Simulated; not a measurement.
# As2O6Ba6B2, PBE: a self-consistent calculation at fixed positions

Program: an electronic-structure code (development build), plane waves with its own PAW datasets. The cell is strained, with displaced atoms. It was generated, and needn't be a real material.

## Input

Lengths are in Å, energies in eV and positions fractional. Keys for the starting density, mixing and convergence are left out.

```yaml
crystal:
  lattice:
    - [5.529148, -0.04406, -0.013436]
    - [-2.802731, 4.80523, 0.010003]
    - [-0.033071, 0.009335, 13.783545]
  atoms:
    - { symbol: As, position: [0.020148, 0.021572, 0.000636] }
    - { symbol: As, position: [0.977388, 0.999079, 0.503884] }
    - { symbol: O, position: [0.526475, 0.033361, 0.250557] }
    - { symbol: O, position: [0.484792, 0.525681, 0.741172] }
    - { symbol: O, position: [0.958051, 0.492424, 0.254827] }
    - { symbol: O, position: [0.475891, 0.940988, 0.754834] }
    - { symbol: O, position: [0.520933, 0.512933, 0.243952] }
    - { symbol: O, position: [0.046689, 0.521519, 0.759226] }
    - { symbol: Ba, position: [0.280874, 0.641669, 0.099095] }
    - { symbol: Ba, position: [0.654274, 0.326674, 0.595376] }
    - { symbol: Ba, position: [0.33313, 0.686234, 0.400704] }
    - { symbol: Ba, position: [0.668882, 0.325287, 0.903638] }
    - { symbol: B, position: [0.32813, 0.672198, 0.737493] }
    - { symbol: B, position: [0.648421, 0.335756, 0.256208] }
    - { symbol: Ba, position: [0.995525, 0.003617, 0.254836] }
    - { symbol: Ba, position: [0.985717, 0.01327, 0.748142] }
kpoints:
  mp_grid: { grid: [4, 4, 2], shift: [0.5, 0.5, 0.0] }
magnetization:
  spin_polarized: false
scf:
  occupations: { method: fermi_dirac }
  lower_state_search: "off"
hamiltonian:
  pseudopotentials: { kind: paw }
  xc: pbe
basis:
  ecutwfc: 420
```

## Result

- Free energy: -49146.4880 eV per cell, -3071.6555 eV per atom (its zero depends on the PAW datasets)
- Energy extrapolated to zero smearing: -49146.4875 eV per cell
- Valence electrons: 132
- k-points at the start of the run: 16
- Spin: not polarised

Electrons near each atom are the smooth valence density's integral over a sphere (radii in Å: As 1.40, O 0.95, Ba 1.40, B 1.15). The spheres may overlap, only waves up to 11 Å⁻¹ are summed, and the values aren't ionic charges.

| Atom | Electrons |
|---|---|
| As 1 | 14.03 |
| As 2 | 14.04 |
| O 3 | 5.77 |
| O 4 | 5.78 |
| O 5 | 5.78 |
| O 6 | 5.92 |
| O 7 | 5.76 |
| O 8 | 5.85 |
| Ba 9 | 7.38 |
| Ba 10 | 7.36 |
| Ba 11 | 7.38 |
| Ba 12 | 7.36 |
| B 13 | 5.38 |
| B 14 | 4.29 |
| Ba 15 | 7.43 |
| Ba 16 | 7.43 |

Long-wave Fourier components of the smooth valence density, as the integral over the cell of the density times exp(-iG·r), in electrons:

| h k l | d, Å | Re | Im |
|---|---|---|---|
| 0 0 1 | 13.783 | -0.49 | -0.01 |
| 0 0 2 | 6.892 | -16.7 | -0.33 |
| 1 -1 0 | 4.820 | 11.4 | 3.96 |
| 0 1 0 | 4.783 | 12.9 | -0.08 |
| 1 0 0 | 4.754 | 13.9 | -0.09 |
| 0 0 3 | 4.595 | 0.78 | 0.99 |
| 1 -1 -1 | 4.557 | -3.06 | -2.17 |
| 1 -1 1 | 4.543 | 1.06 | -0.87 |
| 0 1 1 | 4.520 | 3.14 | -1.88 |
| 0 1 -1 | 4.517 | -5.66 | -3.01 |
| 1 0 -1 | 4.499 | 5.21 | -3.00 |
| 1 0 1 | 4.489 | -1.54 | -4.59 |
| 1 -1 -2 | 3.959 | 21.4 | 1.36 |
| 1 -1 2 | 3.941 | 21.5 | -4.40 |

This state isn't known to be the ground state.
